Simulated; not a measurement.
# Pr2Si2, r2SCAN: a self-consistent calculation at fixed positions

Program: an electronic-structure code (development build), plane waves with its own PAW datasets. The cell is a known structure type with other elements put in, at an estimated volume. It was generated, and needn't be a real material.

## Input

Lengths are in Å, energies in eV and positions fractional. Keys for the starting density, mixing and convergence are left out.

```yaml
crystal:
  lattice:
    - [4.329317, 0.0, 0.0]
    - [2.164658, -5.347068, 0.0]
    - [0.0, 0.0, -3.905684]
  atoms:
    - { symbol: Pr, position: [0.1401, 0.7198, 0.75] }
    - { symbol: Pr, position: [0.8599, 0.2802, 0.25] }
    - { symbol: Si, position: [0.4326, 0.1348, 0.75] }
    - { symbol: Si, position: [0.5674, 0.8652, 0.25] }
kpoints:
  mp_grid: { grid: [5, 4, 5], shift: [0.0, 0.5, 0.5] }
magnetization:
  spin_polarized: false
scf:
  occupations: { method: fermi_dirac }
  lower_state_search: standard
hamiltonian:
  pseudopotentials: { kind: paw }
  xc: r2scan
basis:
  ecutwfc: 500
```

## Result

- Free energy: -15175.9791 eV per cell, -3793.9948 eV per atom (its zero depends on the PAW datasets)
- Energy extrapolated to zero smearing: -15175.6786 eV per cell
- Valence electrons: 34
- k-points at the start of the run: 30
- Spin: not polarised

Electrons near each atom are the smooth valence density's integral over a sphere (radii in Å: Pr 1.40, Si 1.40). The spheres may overlap, only waves up to 11 Å⁻¹ are summed, and the values aren't ionic charges.

| Atom | Electrons |
|---|---|
| Pr 1 | 10.46 |
| Pr 2 | 10.46 |
| Si 3 | 3.54 |
| Si 4 | 3.54 |

Long-wave Fourier components of the smooth valence density, as the integral over the cell of the density times exp(-iG·r), in electrons:

| h k l | d, Å | Re | Im |
|---|---|---|---|
| 0 1 0 | 5.347 | 0.03 | 0.00 |
| 1 1 0 | 4.013 | 6.31 | 0.00 |
| 1 0 0 | 4.013 | 6.31 | 0.00 |
| 0 1 1 | 3.154 | -9.69 | 0.00 |
| 0 1 -1 | 3.154 | 9.69 | 0.00 |
| 1 1 1 | 2.799 | -8.36 | 0.00 |
| 1 1 -1 | 2.799 | 8.36 | 0.00 |
| 1 0 1 | 2.799 | 8.36 | 0.00 |
| 1 0 -1 | 2.799 | -8.36 | 0.00 |
| 1 2 0 | 2.752 | -8.87 | 0.00 |
| 1 -1 0 | 2.752 | -8.87 | 0.00 |
| 0 2 0 | 2.674 | -8.91 | 0.00 |
| 1 2 1 | 2.250 | -3.56 | 0.00 |
| 1 2 -1 | 2.250 | 3.56 | 0.00 |

This state isn't known to be the ground state. Spin polarisation was switched off, and a magnetic state may lie much lower.
